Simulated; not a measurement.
# MnK15F16, PBE: a self-consistent calculation at fixed positions

Program: an electronic-structure code (development build), plane waves with its own PAW datasets. The cell is a crystal's, with a point defect. It was generated, and needn't be a real material.

## Input

Lengths are in Å, energies in eV and positions fractional. Keys for the starting density, mixing and convergence are left out.

```yaml
crystal:
  lattice:
    - [-5.31323403, 5.31323403, 5.31323403]
    - [5.31323403, -5.31323403, 5.31323403]
    - [5.31323403, 5.31323403, -5.31323403]
  atoms:
    - { symbol: Mn, position: [0.0, 0.0, 0.0], spin: 5.0 }
    - { symbol: K, position: [0.0, 0.25, 0.75] }
    - { symbol: K, position: [0.0, 0.5, 0.5] }
    - { symbol: K, position: [0.0, 0.75, 0.25] }
    - { symbol: K, position: [0.25, 0.0, 0.75] }
    - { symbol: K, position: [0.25, 0.25, 0.5] }
    - { symbol: K, position: [0.25, 0.5, 0.25] }
    - { symbol: K, position: [0.25, 0.75, 0.0] }
    - { symbol: K, position: [0.5, 0.0, 0.5] }
    - { symbol: K, position: [0.5, 0.25, 0.25] }
    - { symbol: K, position: [0.5, 0.5, 0.0] }
    - { symbol: K, position: [0.5, 0.75, 0.75] }
    - { symbol: K, position: [0.75, 0.0, 0.25] }
    - { symbol: K, position: [0.75, 0.25, 0.0] }
    - { symbol: K, position: [0.75, 0.5, 0.75] }
    - { symbol: K, position: [0.75, 0.75, 0.5] }
    - { symbol: F, position: [0.5, 0.5, 0.5] }
    - { symbol: F, position: [0.5, 0.75, 0.25] }
    - { symbol: F, position: [0.5, 0.0, 0.0] }
    - { symbol: F, position: [0.5, 0.25, 0.75] }
    - { symbol: F, position: [0.75, 0.5, 0.25] }
    - { symbol: F, position: [0.75, 0.75, 0.0] }
    - { symbol: F, position: [0.75, 0.0, 0.75] }
    - { symbol: F, position: [0.75, 0.25, 0.5] }
    - { symbol: F, position: [0.0, 0.5, 0.0] }
    - { symbol: F, position: [0.0, 0.75, 0.75] }
    - { symbol: F, position: [0.0, 0.0, 0.5] }
    - { symbol: F, position: [0.0, 0.25, 0.25] }
    - { symbol: F, position: [0.25, 0.5, 0.75] }
    - { symbol: F, position: [0.25, 0.75, 0.5] }
    - { symbol: F, position: [0.25, 0.0, 0.25] }
    - { symbol: F, position: [0.25, 0.25, 0.0] }
kpoints:
  mp_grid: { grid: [3, 3, 3], shift: [0.0, 0.0, 0.0] }
magnetization:
  spin_polarized: true
scf:
  occupations: { method: fermi_dirac }
hamiltonian:
  pseudopotentials: { kind: paw }
  xc: pbe
basis:
  ecutwfc: 420
total_charge: 1
```

## Result

- Free energy: -39942.2807 eV per cell, -1248.1963 eV per atom (its zero depends on the PAW datasets)
- Energy extrapolated to zero smearing: -39942.2806 eV per cell
- Valence electrons: 261
- k-points at the start of the run: 4
- Spin: collinear

Electrons near each atom are the smooth valence density's integral over a sphere (radii in Å: Mn 1.40, K 1.40, F 0.96). The spheres may overlap, only waves up to 11 Å⁻¹ are summed, and the values aren't ionic charges. The spin moments are the program's own, from other spheres that don't overlap.

| Atom | Electrons | Spin moment, μB |
|---|---|---|
| Mn 1 | 13.28 | 4.60 |
| K 2 | 7.87 | 0.00 |
| K 3 | 7.87 | 0.00 |
| K 4 | 7.87 | 0.00 |
| K 5 | 7.87 | 0.00 |
| K 6 | 7.87 | 0.00 |
| K 7 | 7.87 | 0.00 |
| K 8 | 7.87 | 0.00 |
| K 9 | 7.87 | 0.00 |
| K 10 | 7.87 | 0.00 |
| K 11 | 7.87 | 0.00 |
| K 12 | 7.87 | 0.00 |
| K 13 | 7.87 | 0.00 |
| K 14 | 7.87 | 0.00 |
| K 15 | 7.87 | 0.00 |
| K 16 | 7.87 | 0.00 |
| F 17 | 6.69 | 0.00 |
| F 18 | 6.69 | 0.00 |
| F 19 | 6.69 | 0.00 |
| F 20 | 6.69 | 0.00 |
| F 21 | 6.69 | 0.00 |
| F 22 | 6.65 | 0.02 |
| F 23 | 6.65 | 0.02 |
| F 24 | 6.69 | 0.00 |
| F 25 | 6.69 | 0.00 |
| F 26 | 6.65 | 0.02 |
| F 27 | 6.69 | 0.00 |
| F 28 | 6.65 | 0.02 |
| F 29 | 6.69 | 0.00 |
| F 30 | 6.69 | 0.00 |
| F 31 | 6.65 | 0.02 |
| F 32 | 6.65 | 0.02 |

Long-wave Fourier components of the smooth valence density, as its integral over the cell times exp(-iG·r), in electrons:

| h k l | d, Å | Re | Im |
|---|---|---|---|
| 0 0 1 | 7.514 | 5.56 | 0.00 |
| 0 1 0 | 7.514 | 5.56 | 0.00 |
| 0 1 -1 | 7.514 | 5.56 | 0.00 |
| 1 0 0 | 7.514 | 5.56 | 0.00 |
| 1 0 -1 | 7.514 | 5.56 | 0.00 |
| 1 -1 0 | 7.514 | 5.56 | 0.00 |
| 1 1 -1 | 5.313 | 5.33 | 0.00 |
| 1 -1 1 | 5.313 | 5.33 | 0.00 |
| 1 -1 -1 | 5.313 | 5.33 | 0.00 |
| 0 1 1 | 4.338 | 5.51 | 0.00 |
| 0 1 -2 | 4.338 | 5.51 | 0.00 |
| 0 2 -1 | 4.338 | 5.51 | 0.00 |
| 1 0 1 | 4.338 | 5.51 | 0.00 |
| 1 0 -2 | 4.338 | 5.51 | 0.00 |

This state isn't known to be the ground state.
